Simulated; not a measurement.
# Pt, a composed functional: a self-consistent calculation at fixed positions

Program: an electronic-structure code (development build), plane waves with its own PAW datasets. The cell is a known structure type with other elements put in, then strained and with its atoms displaced. It was generated, and needn't be a real material.

## Input

Lengths are in Å, energies in eV and positions fractional. Keys for the starting density, mixing and convergence are left out.

```yaml
crystal:
  lattice:
    - [0.035453, 1.982883, 1.986865]
    - [1.980709, 0.031001, 1.991317]
    - [1.967313, 1.973939, 0.044396]
  atoms:
    - { symbol: Pt, position: [0.067502, 0.022062, 0.986994] }
kpoints:
  mp_grid: { grid: [8, 8, 8], shift: [0.5, 0.0, 0.5] }
magnetization:
  spin_polarized: false
scf:
  occupations: { method: gaussian, width: 0.0134 }
  lower_state_search: "off"
hamiltonian:
  pseudopotentials: { kind: paw }
  xc:
    exchange: { pbe: { weight: 1.0, kappa: 0.629, mu: 0.243 } }
    correlation: { pbe: { weight: 1.0, beta: 0.0863 } }
basis:
  ecutwfc: 420
```

## Result

- Free energy: -12539.2233 eV per cell, -12539.2233 eV per atom (its zero depends on the PAW datasets)
- Energy extrapolated to zero smearing: -12539.2232 eV per cell
- Valence electrons: 18
- k-points at the start of the run: 256
- Spin: not polarised

Electrons near each atom are the smooth valence density's integral over a sphere (radii in Å: Pt 1.40). The spheres may overlap, only waves up to 11 Å⁻¹ are summed, and the values aren't ionic charges.

| Atom | Electrons |
|---|---|
| Pt 1 | 17.08 |

Long-wave Fourier components of the smooth valence density, as its integral over the cell times exp(-iG·r), in electrons:

| h k l | d, Å | Re | Im |
|---|---|---|---|
| 1 1 1 | 2.308 | 7.05 | -3.68 |
| 0 1 0 | 2.260 | 7.65 | -1.07 |
| 1 0 0 | 2.253 | 7.01 | -3.16 |
| 0 0 1 | 2.240 | 7.60 | 0.62 |
| 1 1 0 | 1.966 | 5.22 | -3.29 |
| 1 0 1 | 1.962 | 5.82 | -2.08 |
| 0 1 1 | 1.956 | 6.10 | -0.35 |
| 1 2 1 | 1.404 | 2.23 | -1.59 |
| 2 1 1 | 1.403 | 1.68 | -2.14 |
| 1 1 2 | 1.393 | 2.45 | -1.03 |
| 1 -1 0 | 1.378 | 2.47 | -0.72 |
| 0 1 -1 | 1.375 | 2.50 | -0.56 |
| 1 0 -1 | 1.370 | 2.21 | -1.23 |
| 2 2 1 | 1.201 | 0.74 | -1.28 |

This state isn't known to be the ground state.
